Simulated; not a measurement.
# Ir2O4, PBE: a self-consistent calculation at fixed positions

Program: an electronic-structure code (development build), plane waves with its own PAW datasets. The cell matches entry 1538153 of the Crystallography Open Database, at 1.010 times its volume per atom.

## Input

Lengths are in Å, energies in eV and positions fractional. Keys for the starting density, mixing and convergence are left out.

```yaml
crystal:
  lattice:
    - [4.514532, 0.0, 0.0]
    - [0.0, 4.514532, 0.0]
    - [0.0, 0.0, 3.156861]
  atoms:
    - { symbol: Ir, position: [0.0, 0.0, 0.0] }
    - { symbol: Ir, position: [0.5, 0.5, 0.5] }
    - { symbol: O, position: [0.311, 0.311, 0.0] }
    - { symbol: O, position: [0.189, 0.811, 0.5] }
    - { symbol: O, position: [0.689, 0.689, 0.0] }
    - { symbol: O, position: [0.811, 0.189, 0.5] }
kpoints:
  mp_grid: { grid: [4, 4, 6], shift: [0.0, 0.0, 0.0] }
magnetization:
  spin_polarized: false
scf:
  occupations: { method: fermi_dirac }
  lower_state_search: "off"
hamiltonian:
  pseudopotentials: { kind: paw }
  xc: pbe
basis:
  ecutwfc: 420
```

## Result

- Free energy: -26135.2657 eV per cell, -4355.8776 eV per atom (its zero depends on the PAW datasets)
- Energy extrapolated to zero smearing: -26135.2163 eV per cell
- Valence electrons: 58
- k-points at the start of the run: 24
- Spin: not polarised

Electrons near each atom are the smooth valence density's integral over a sphere (radii in Å: Ir 1.40, O 0.95). The spheres may overlap, only waves up to 11 Å⁻¹ are summed, and the values aren't ionic charges.

| Atom | Electrons |
|---|---|
| Ir 1 | 16.56 |
| Ir 2 | 16.56 |
| O 3 | 5.76 |
| O 4 | 5.76 |
| O 5 | 5.76 |
| O 6 | 5.76 |

Long-wave Fourier components of the smooth valence density, as its integral over the cell times exp(-iG·r), in electrons:

| h k l | d, Å | Re | Im |
|---|---|---|---|
| 1 1 0 | 3.192 | 23.1 | 0.00 |
| 1 -1 0 | 3.192 | 23.1 | 0.00 |
| 0 1 1 | 2.587 | 10.9 | 0.00 |
| 0 1 -1 | 2.587 | 10.9 | 0.00 |
| 1 0 1 | 2.587 | 10.9 | 0.00 |
| 1 0 -1 | 2.587 | 10.9 | 0.00 |
| 0 2 0 | 2.257 | 4.04 | 0.00 |
| 2 0 0 | 2.257 | 4.04 | 0.00 |
| 1 1 1 | 2.245 | -11.8 | 0.00 |
| 1 1 -1 | 2.245 | -11.8 | 0.00 |
| 1 -1 1 | 2.245 | 11.8 | 0.00 |
| 1 -1 -1 | 2.245 | 11.8 | 0.00 |
| 1 2 0 | 2.019 | 7.87 | 0.00 |
| 1 -2 0 | 2.019 | -7.87 | 0.00 |

This state isn't known to be the ground state.
